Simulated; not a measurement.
# DyBrBi2O4, r2SCAN: a self-consistent calculation at fixed positions

Program: an electronic-structure code (development build), plane waves with its own PAW datasets. The cell matches entry 1526520 of the Crystallography Open Database, at 1.028 times its volume per atom.

## Input

Lengths are in Å, energies in eV and positions fractional. Keys for the starting density, mixing and convergence are left out.

```yaml
crystal:
  lattice:
    - [3.91057314, 0.0, 0.0]
    - [0.0, 3.91057314, 0.0]
    - [0.0, 0.0, 9.23423682]
  atoms:
    - { symbol: Dy, position: [0.0, 0.0, 0.0] }
    - { symbol: Br, position: [0.0, 0.0, 0.5] }
    - { symbol: Bi, position: [0.5, 0.5, 0.7277] }
    - { symbol: Bi, position: [0.5, 0.5, 0.2723] }
    - { symbol: O, position: [0.5, 0.0, 0.85] }
    - { symbol: O, position: [0.0, 0.5, 0.85] }
    - { symbol: O, position: [0.5, 0.0, 0.15] }
    - { symbol: O, position: [0.0, 0.5, 0.15] }
kpoints:
  mp_grid: { grid: [5, 5, 2], shift: [0.0, 0.0, 0.5] }
magnetization:
  spin_polarized: false
scf:
  occupations: { method: fermi_dirac }
  lower_state_search: standard
hamiltonian:
  pseudopotentials: { kind: paw }
  xc: r2scan
basis:
  ecutwfc: 500
```

## Result

- Free energy: -40509.0478 eV per cell, -5063.6310 eV per atom (its zero depends on the PAW datasets)
- Energy extrapolated to zero smearing: -40508.9217 eV per cell
- Valence electrons: 81
- k-points at the start of the run: 25 (the crystal's symmetry wasn't imposed)
- Spin: not polarised

Electrons near each atom are the smooth valence density's integral over a sphere (radii in Å: Dy 1.40, Br 1.40, Bi 1.40, O 0.95). The spheres may overlap, only waves up to 11 Å⁻¹ are summed, and the values aren't ionic charges.

| Atom | Electrons |
|---|---|
| Dy 1 | 17.78 |
| Br 2 | 6.09 |
| Bi 3 | 12.66 |
| Bi 4 | 12.66 |
| O 5 | 5.70 |
| O 6 | 5.70 |
| O 7 | 5.70 |
| O 8 | 5.70 |

Long-wave Fourier components of the smooth valence density, as its integral over the cell times exp(-iG·r), in electrons:

| h k l | d, Å | Re | Im |
|---|---|---|---|
| 0 0 1 | 9.234 | 22.3 | 0.00 |
| 0 0 2 | 4.617 | -6.89 | 0.00 |
| 0 1 0 | 3.911 | -0.58 | 0.00 |
| 1 0 0 | 3.911 | -0.59 | 0.00 |
| 0 1 1 | 3.601 | 13.0 | 0.00 |
| 0 1 -1 | 3.601 | 13.0 | 0.00 |
| 1 0 1 | 3.601 | 13.0 | 0.00 |
| 1 0 -1 | 3.601 | 13.0 | 0.00 |
| 0 0 3 | 3.078 | -1.16 | 0.00 |
| 0 1 2 | 2.984 | 30.3 | 0.00 |
| 0 1 -2 | 2.984 | 30.3 | 0.00 |
| 1 0 2 | 2.984 | 30.4 | 0.00 |
| 1 0 -2 | 2.984 | 30.3 | 0.00 |
| 1 1 0 | 2.765 | 11.4 | 0.00 |

This state isn't known to be the ground state.
